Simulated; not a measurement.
# Na2N3P2, r2SCAN: a self-consistent calculation at fixed positions

Program: an electronic-structure code (development build), plane waves with its own PAW datasets. The cell is a crystal's, with a point defect. It was generated, and needn't be a real material.

## Input

Lengths are in Å, energies in eV and positions fractional. Keys for the starting density, mixing and convergence are left out.

```yaml
crystal:
  lattice:
    - [-2.540215, 2.482737, 3.538649]
    - [2.520964, -2.438057, 3.493083]
    - [2.630293, 2.528135, -3.506803]
  atoms:
    - { symbol: Na, position: [0.495227, 0.497623, 0.990307] }
    - { symbol: Na, position: [0.255031, 0.752969, 0.499802] }
    - { symbol: "N", position: [0.37181, 0.256242, 0.373169] }
    - { symbol: "N", position: [0.745581, 0.121333, 0.141743] }
    - { symbol: "N", position: [0.884765, 0.007457, 0.643034] }
    - { symbol: P, position: [0.007503, 0.01566, 0.00296] }
    - { symbol: P, position: [0.761354, 0.252315, 0.526118] }
kpoints:
  mp_grid: { grid: [5, 4, 5], shift: [0.5, 0.0, 0.0] }
magnetization:
  spin_polarized: false
scf:
  occupations: { method: fermi_dirac }
  lower_state_search: "off"
hamiltonian:
  pseudopotentials: { kind: paw }
  xc: r2scan
basis:
  ecutwfc: 500
```

## Result

- Free energy: -5652.3006 eV per cell, -807.4715 eV per atom (its zero depends on the PAW datasets)
- Energy extrapolated to zero smearing: -5652.2784 eV per cell
- Valence electrons: 43
- k-points at the start of the run: 51
- Spin: not polarised

Electrons near each atom are the smooth valence density's integral over a sphere (radii in Å: Na 1.40, N 1.02, P 1.39). The spheres may overlap, only waves up to 11 Å⁻¹ are summed, and the values aren't ionic charges.

| Atom | Electrons |
|---|---|
| Na 1 | 8.33 |
| Na 2 | 8.35 |
| N 3 | 5.26 |
| N 4 | 5.16 |
| N 5 | 5.45 |
| P 6 | 6.68 |
| P 7 | 6.65 |

Long-wave Fourier components of the smooth valence density, as its integral over the cell times exp(-iG·r), in electrons:

| h k l | d, Å | Re | Im |
|---|---|---|---|
| 1 0 -1 | 4.165 | -3.06 | 3.20 |
| 0 1 0 | 4.143 | 2.34 | -2.88 |
| 1 0 0 | 4.104 | -4.53 | -1.07 |
| 0 1 -1 | 4.055 | -0.66 | -4.27 |
| 0 0 1 | 3.655 | -2.67 | -1.84 |
| 1 -1 0 | 3.528 | 2.92 | 3.06 |
| 1 1 -1 | 3.516 | -0.72 | -3.88 |
| 1 -1 -1 | 2.574 | 11.6 | -0.55 |
| 1 1 0 | 2.541 | 16.5 | 6.02 |
| 1 1 -2 | 2.527 | 11.6 | 4.98 |
| 2 0 -1 | 2.507 | 12.8 | -7.41 |
| 1 -1 1 | 2.504 | 8.55 | 3.01 |
| 0 2 -1 | 2.474 | 16.0 | -6.53 |
| 0 1 1 | 2.207 | -8.38 | -4.27 |

This state isn't known to be the ground state.
